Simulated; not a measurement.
# Li2Co2F8, a composed functional: a self-consistent calculation at fixed positions

Program: an electronic-structure code (development build), plane waves with its own PAW datasets. The cell is a slab in vacuum. It was generated, and needn't be a real material.

## Input

Lengths are in Å, energies in eV and positions fractional. Keys for the starting density, mixing and convergence are left out.

```yaml
crystal:
  lattice:
    - [4.680366, 0.0, 0.0]
    - [0.032147, -5.658008, 0.0]
    - [0.0, 0.0, 12.96941]
  atoms:
    - { symbol: Li, position: [0.50565, 0.184729, 0.301745] }
    - { symbol: Li, position: [0.997762, 0.401683, 0.10402] }
    - { symbol: Co, position: [0.018678, 0.679078, 0.297032] }
    - { symbol: Co, position: [0.494406, 0.885999, 0.096752] }
    - { symbol: F, position: [0.782436, 0.692245, 0.178394] }
    - { symbol: F, position: [0.279518, 0.892827, 0.235114] }
    - { symbol: F, position: [0.192229, 0.121779, 0.033473] }
    - { symbol: F, position: [0.716326, 0.468712, 0.364892] }
    - { symbol: F, position: [0.669817, 0.157779, 0.143688] }
    - { symbol: F, position: [0.171894, 0.418456, 0.247322] }
    - { symbol: F, position: [0.303924, 0.615417, 0.046454] }
    - { symbol: F, position: [0.816061, 0.94788, 0.354385] }
kpoints:
  mp_grid: { grid: [4, 3, 1], shift: [0.5, 0.0, 0.0] }
magnetization:
  spin_polarized: false
scf:
  occupations: { method: cold, width: 0.1606 }
  lower_state_search: "off"
hamiltonian:
  pseudopotentials: { kind: paw }
  xc: { exchange: { rpw86: 0.2, rpbe: 0.8 }, correlation: vwn5 }
basis:
  ecutwfc: 420
```

## Result

- Free energy: -17314.7361 eV per cell, -1442.8947 eV per atom (its zero depends on the PAW datasets)
- Energy extrapolated to zero smearing: -17314.7622 eV per cell
- Valence electrons: 96
- k-points at the start of the run: 6
- Spin: not polarised

Electrons near each atom are the smooth valence density's integral over a sphere (radii in Å: Li 1.40, Co 1.39, F 0.96). The spheres may overlap, only waves up to 11 Å⁻¹ are summed, and the values aren't ionic charges.

| Atom | Electrons |
|---|---|
| Li 1 | 2.78 |
| Li 2 | 2.98 |
| Co 3 | 17.11 |
| Co 4 | 16.56 |
| F 5 | 6.70 |
| F 6 | 6.68 |
| F 7 | 6.61 |
| F 8 | 6.62 |
| F 9 | 6.70 |
| F 10 | 6.75 |
| F 11 | 6.66 |
| F 12 | 6.66 |

Long-wave Fourier components of the smooth valence density, as its integral over the cell times exp(-iG·r), in electrons:

| h k l | d, Å | Re | Im |
|---|---|---|---|
| 0 0 1 | 12.969 | 22.8 | -69.3 |
| 0 0 2 | 6.485 | -18.6 | -13.3 |
| 0 1 0 | 5.658 | 4.17 | 21.9 |
| 0 1 1 | 5.186 | 29.7 | 2.71 |
| 0 1 -1 | 5.186 | -7.28 | 2.30 |
| 1 0 0 | 4.680 | 1.37 | -1.99 |
| 1 0 1 | 4.402 | -12.4 | -20.1 |
| 1 0 -1 | 4.402 | -18.0 | -7.84 |
| 0 0 3 | 4.323 | 14.5 | -8.95 |
| 0 1 2 | 4.263 | 9.75 | -23.2 |
| 0 1 -2 | 4.263 | 6.87 | 2.93 |
| 1 0 2 | 3.795 | -23.7 | 15.5 |
| 1 0 -2 | 3.795 | -7.79 | -25.2 |
| 1 1 0 | 3.616 | -15.7 | 4.33 |

This state isn't known to be the ground state.
